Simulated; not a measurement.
# Be4S8K2Nb2, LDA: a self-consistent calculation at fixed positions

Program: an electronic-structure code (development build), plane waves with its own PAW datasets. The cell is a stack of two films. It was generated, and needn't be a real material.

## Input

Lengths are in Å, energies in eV and positions fractional. Keys for the starting density, mixing and convergence are left out.

```yaml
crystal:
  lattice:
    - [3.319937, -0.031305, 0.026256]
    - [1.632855, 2.874968, -0.023788]
    - [0.216082, -0.350813, 27.966955]
  atoms:
    - { symbol: Be, position: [0.901312, 0.955835, 0.039628] }
    - { symbol: Be, position: [0.236536, 0.259583, 0.139356] }
    - { symbol: Be, position: [0.588618, 0.586355, 0.244959] }
    - { symbol: Be, position: [0.902, 0.94584, 0.345847] }
    - { symbol: S, position: [0.220333, 0.272383, 0.063901] }
    - { symbol: S, position: [0.562305, 0.595372, 0.167744] }
    - { symbol: S, position: [0.896796, 0.941598, 0.272185] }
    - { symbol: S, position: [0.246656, 0.26367, 0.372843] }
    - { symbol: S, position: [0.651481, 0.398897, 0.474321] }
    - { symbol: S, position: [0.999791, 0.740114, 0.755873] }
    - { symbol: S, position: [0.662, 0.399436, 0.583684] }
    - { symbol: S, position: [0.014703, 0.747061, 0.865496] }
    - { symbol: K, position: [0.328495, 0.061971, 0.954484] }
    - { symbol: K, position: [0.326524, 0.069355, 0.671406] }
    - { symbol: Nb, position: [0.327788, 0.054378, 0.527235] }
    - { symbol: Nb, position: [0.309545, 0.112005, 0.811029] }
kpoints:
  mp_grid: { grid: [6, 6, 1], shift: [0.5, 0.5, 0.5] }
magnetization:
  spin_polarized: false
scf:
  occupations: { method: fermi_dirac }
  lower_state_search: "off"
hamiltonian:
  pseudopotentials: { kind: paw }
  xc: lda
basis:
  ecutwfc: 420
```

## Result

- Free energy: -19202.5247 eV per cell, -1200.1578 eV per atom (its zero depends on the PAW datasets)
- Energy extrapolated to zero smearing: -19202.4154 eV per cell
- Valence electrons: 100
- k-points at the start of the run: 18
- Spin: not polarised

Electrons near each atom are the smooth valence density's integral over a sphere (radii in Å: Be 1.31, S 1.32, K 1.40, Nb 1.40). The spheres may overlap, only waves up to 11 Å⁻¹ are summed, and the values aren't ionic charges.

| Atom | Electrons |
|---|---|
| Be 1 | 2.46 |
| Be 2 | 2.49 |
| Be 3 | 2.48 |
| Be 4 | 2.59 |
| S 5 | 5.63 |
| S 6 | 5.56 |
| S 7 | 5.60 |
| S 8 | 5.43 |
| S 9 | 5.45 |
| S 10 | 5.55 |
| S 11 | 5.51 |
| S 12 | 5.56 |
| K 13 | 7.96 |
| K 14 | 7.93 |
| Nb 15 | 11.60 |
| Nb 16 | 11.63 |

Long-wave Fourier components of the smooth valence density, as its integral over the cell times exp(-iG·r), in electrons:

| h k l | d, Å | Re | Im |
|---|---|---|---|
| 0 0 1 | 27.958 | -4.86 | 13.7 |
| 0 0 2 | 13.979 | 1.28 | 2.15 |
| 0 0 3 | 9.319 | -13.7 | 2.65 |
| 0 0 4 | 6.989 | 7.24 | -12.8 |
| 0 0 5 | 5.591 | -0.24 | 4.99 |
| 0 0 6 | 4.660 | 11.6 | -0.21 |
| 0 0 7 | 3.994 | -9.07 | 16.5 |
| 0 0 8 | 3.495 | -7.50 | -7.00 |
| 0 0 9 | 3.106 | -10.1 | -2.28 |
| 1 0 0 | 2.902 | -7.10 | -18.7 |
| 1 0 1 | 2.894 | 15.3 | -4.77 |
| 0 1 0 | 2.890 | 16.1 | -10.8 |
| 0 1 -1 | 2.882 | -1.81 | -5.62 |
| 1 0 -1 | 2.878 | -6.37 | -1.32 |

This state isn't known to be the ground state.
